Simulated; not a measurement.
# Pt4I2, r2SCAN: a self-consistent calculation at fixed positions

Program: an electronic-structure code (development build), plane waves with its own PAW datasets. The cell is a known structure type with other elements put in, at an estimated volume. It was generated, and needn't be a real material.

## Input

Lengths are in Å, energies in eV and positions fractional. Keys for the starting density, mixing and convergence are left out.

```yaml
crystal:
  lattice:
    - [-6.167148, 0.0, 0.0]
    - [0.0, 0.0, 4.537259]
    - [0.0, 5.330178, 2.26863]
  atoms:
    - { symbol: Pt, position: [0.75, 0.62, 0.76] }
    - { symbol: Pt, position: [0.25, 0.38, 0.24] }
    - { symbol: Pt, position: [0.0, 0.0, 0.0] }
    - { symbol: Pt, position: [0.5, 0.0, 0.0] }
    - { symbol: I, position: [0.75, 0.33, 0.34] }
    - { symbol: I, position: [0.25, 0.67, 0.66] }
kpoints:
  mp_grid: { grid: [3, 4, 4], shift: [0.0, 0.0, 0.5] }
magnetization:
  spin_polarized: false
scf:
  occupations: { method: gaussian, width: 0.0916 }
  lower_state_search: "off"
hamiltonian:
  pseudopotentials: { kind: paw }
  xc: r2scan
basis:
  ecutwfc: 500
```

## Result

- Free energy: -65197.5184 eV per cell, -10866.2531 eV per atom (its zero depends on the PAW datasets)
- Energy extrapolated to zero smearing: -65197.4987 eV per cell
- Valence electrons: 106
- k-points at the start of the run: 12
- Spin: not polarised

Electrons near each atom are the smooth valence density's integral over a sphere (radii in Å: Pt 1.40, I 1.40). The spheres may overlap, only waves up to 11 Å⁻¹ are summed, and the values aren't ionic charges.

| Atom | Electrons |
|---|---|
| Pt 1 | 16.63 |
| Pt 2 | 16.63 |
| Pt 3 | 16.63 |
| Pt 4 | 16.63 |
| I 5 | 14.85 |
| I 6 | 14.85 |

Long-wave Fourier components of the smooth valence density, as its integral over the cell times exp(-iG·r), in electrons:

| h k l | d, Å | Re | Im |
|---|---|---|---|
| 0 0 1 | 5.330 | 17.3 | 0.00 |
| 0 1 0 | 4.175 | -4.61 | 0.00 |
| 0 1 1 | 4.175 | -4.61 | 0.00 |
| 1 0 1 | 4.033 | -6.02 | 0.00 |
| 1 0 -1 | 4.033 | 6.02 | 0.00 |
| 1 1 1 | 3.457 | -2.88 | 0.00 |
| 1 -1 -1 | 3.457 | 2.88 | 0.00 |
| 1 1 0 | 3.457 | 2.88 | 0.00 |
| 1 -1 0 | 3.457 | -2.88 | 0.00 |
| 2 0 0 | 3.084 | -20.5 | 0.00 |
| 0 1 2 | 2.798 | 51.9 | 0.00 |
| 0 1 -1 | 2.798 | 51.9 | 0.00 |
| 2 0 1 | 2.669 | 27.7 | 0.00 |
| 2 0 -1 | 2.669 | 27.7 | 0.00 |

This state isn't known to be the ground state.
